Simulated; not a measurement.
# P10Tb2, r2SCAN: a self-consistent calculation at fixed positions

Program: an electronic-structure code (development build), plane waves with its own PAW datasets. The cell is a known structure type with other elements put in, then strained and with its atoms displaced. It was generated, and needn't be a real material.

## Input

Lengths are in Å, energies in eV and positions fractional. Keys for the starting density, mixing and convergence are left out.

```yaml
crystal:
  lattice:
    - [4.854656, -0.003747, -0.020626]
    - [-0.007183, 9.286836, -0.015372]
    - [-1.174129, -0.00764, 5.20427]
  atoms:
    - { symbol: P, position: [0.274524, 0.251298, 0.915429] }
    - { symbol: P, position: [0.716029, 0.751389, 0.07015] }
    - { symbol: P, position: [0.393383, 0.603344, 0.035066] }
    - { symbol: P, position: [0.57837, 0.077463, 0.94783] }
    - { symbol: P, position: [0.62008, 0.416902, 0.958627] }
    - { symbol: P, position: [0.398522, 0.910615, 0.042216] }
    - { symbol: P, position: [0.293829, 0.536276, 0.406808] }
    - { symbol: P, position: [0.728652, 0.028184, 0.577874] }
    - { symbol: P, position: [0.690743, 0.472674, 0.574849] }
    - { symbol: P, position: [0.261296, 0.980284, 0.400612] }
    - { symbol: Tb, position: [0.022446, 0.245811, 0.354801] }
    - { symbol: Tb, position: [0.997354, 0.746625, 0.664243] }
kpoints:
  mp_grid: { grid: [4, 2, 4], shift: [0.0, 0.5, 0.0] }
magnetization:
  spin_polarized: false
scf:
  occupations: { method: fermi_dirac }
  lower_state_search: standard
hamiltonian:
  pseudopotentials: { kind: paw }
  xc: r2scan
basis:
  ecutwfc: 500
```

## Result

- Free energy: -27499.7262 eV per cell, -2291.6438 eV per atom (its zero depends on the PAW datasets)
- Energy extrapolated to zero smearing: -27499.6552 eV per cell
- Valence electrons: 88
- k-points at the start of the run: 16
- Spin: not polarised

Electrons near each atom are the smooth valence density's integral over a sphere (radii in Å: P 1.39, Tb 1.40). The spheres may overlap, only waves up to 11 Å⁻¹ are summed, and the values aren't ionic charges.

| Atom | Electrons |
|---|---|
| P 1 | 4.73 |
| P 2 | 4.98 |
| P 3 | 5.14 |
| P 4 | 5.22 |
| P 5 | 4.89 |
| P 6 | 5.35 |
| P 7 | 4.90 |
| P 8 | 4.59 |
| P 9 | 4.92 |
| P 10 | 4.65 |
| Tb 11 | 16.78 |
| Tb 12 | 16.80 |

Long-wave Fourier components of the smooth valence density, as its integral over the cell times exp(-iG·r), in electrons:

| h k l | d, Å | Re | Im |
|---|---|---|---|
| 0 1 0 | 9.287 | 0.49 | 0.77 |
| 0 0 1 | 5.199 | -9.83 | 0.94 |
| 1 0 0 | 4.731 | 15.6 | -2.24 |
| 0 2 0 | 4.643 | -18.4 | -2.06 |
| 0 1 -1 | 4.543 | 18.7 | 2.87 |
| 0 1 1 | 4.530 | -18.4 | 1.57 |
| 1 -1 0 | 4.219 | 3.01 | -0.15 |
| 1 1 0 | 4.212 | -1.60 | -0.90 |
| 1 0 -1 | 3.970 | -16.3 | -0.05 |
| 1 1 -1 | 3.651 | 20.7 | -0.09 |
| 1 -1 -1 | 3.650 | -22.9 | 0.50 |
| 0 2 -1 | 3.469 | 6.79 | 2.34 |
| 0 2 1 | 3.458 | 6.47 | -0.11 |
| 1 -2 0 | 3.318 | -27.7 | 2.80 |

This state isn't known to be the ground state.
